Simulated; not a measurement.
# SnMg2, PBE: a self-consistent calculation at fixed positions

Program: an electronic-structure code (development build), plane waves with its own PAW datasets. The cell matches entry 1523289 of the Crystallography Open Database, at 0.987 times its volume per atom.

## Input

Lengths are in Å, energies in eV and positions fractional. Keys for the starting density, mixing and convergence are left out.

```yaml
crystal:
  lattice:
    - [0.0, 3.354499, 3.354499]
    - [3.354499, 0.0, 3.354499]
    - [3.354499, 3.354499, 0.0]
  atoms:
    - { symbol: Sn, position: [0.0, 0.0, 0.0] }
    - { symbol: Mg, position: [0.25, 0.25, 0.25] }
    - { symbol: Mg, position: [0.75, 0.75, 0.75] }
kpoints:
  mp_grid: { grid: [5, 5, 5], shift: [0.0, 0.0, 0.0] }
magnetization:
  spin_polarized: false
scf:
  occupations: { method: fermi_dirac }
  lower_state_search: "off"
hamiltonian:
  pseudopotentials: { kind: paw }
  xc: pbe
basis:
  ecutwfc: 420
```

## Result

- Free energy: -9872.3065 eV per cell, -3290.7688 eV per atom (its zero depends on the PAW datasets)
- Energy extrapolated to zero smearing: -9872.2974 eV per cell
- Valence electrons: 34
- k-points at the start of the run: 10
- Spin: not polarised

Electrons near each atom are the smooth valence density's integral over a sphere (radii in Å: Sn 1.40, Mg 1.40). The spheres may overlap, only waves up to 11 Å⁻¹ are summed, and the values aren't ionic charges.

| Atom | Electrons |
|---|---|
| Sn 1 | 12.47 |
| Mg 2 | 8.88 |
| Mg 3 | 8.88 |

Long-wave Fourier components of the smooth valence density, as its integral over the cell times exp(-iG·r), in electrons:

| h k l | d, Å | Re | Im |
|---|---|---|---|
| 0 1 0 | 3.873 | 9.96 | 0.00 |
| 1 0 0 | 3.873 | 9.96 | 0.00 |
| 0 0 1 | 3.873 | 9.96 | 0.00 |
| 1 1 1 | 3.873 | 9.96 | 0.00 |
| 1 1 0 | 3.354 | -5.80 | 0.00 |
| 0 1 1 | 3.354 | -5.80 | 0.00 |
| 1 0 1 | 3.354 | -5.80 | 0.00 |
| 1 -1 0 | 2.372 | 19.0 | 0.00 |
| 1 2 1 | 2.372 | 19.0 | 0.00 |
| 2 1 1 | 2.372 | 19.0 | 0.00 |
| 0 1 -1 | 2.372 | 19.0 | 0.00 |
| 1 0 -1 | 2.372 | 19.0 | 0.00 |
| 1 1 2 | 2.372 | 19.0 | 0.00 |
| 1 2 0 | 2.023 | 5.17 | 0.00 |

This state isn't known to be the ground state.
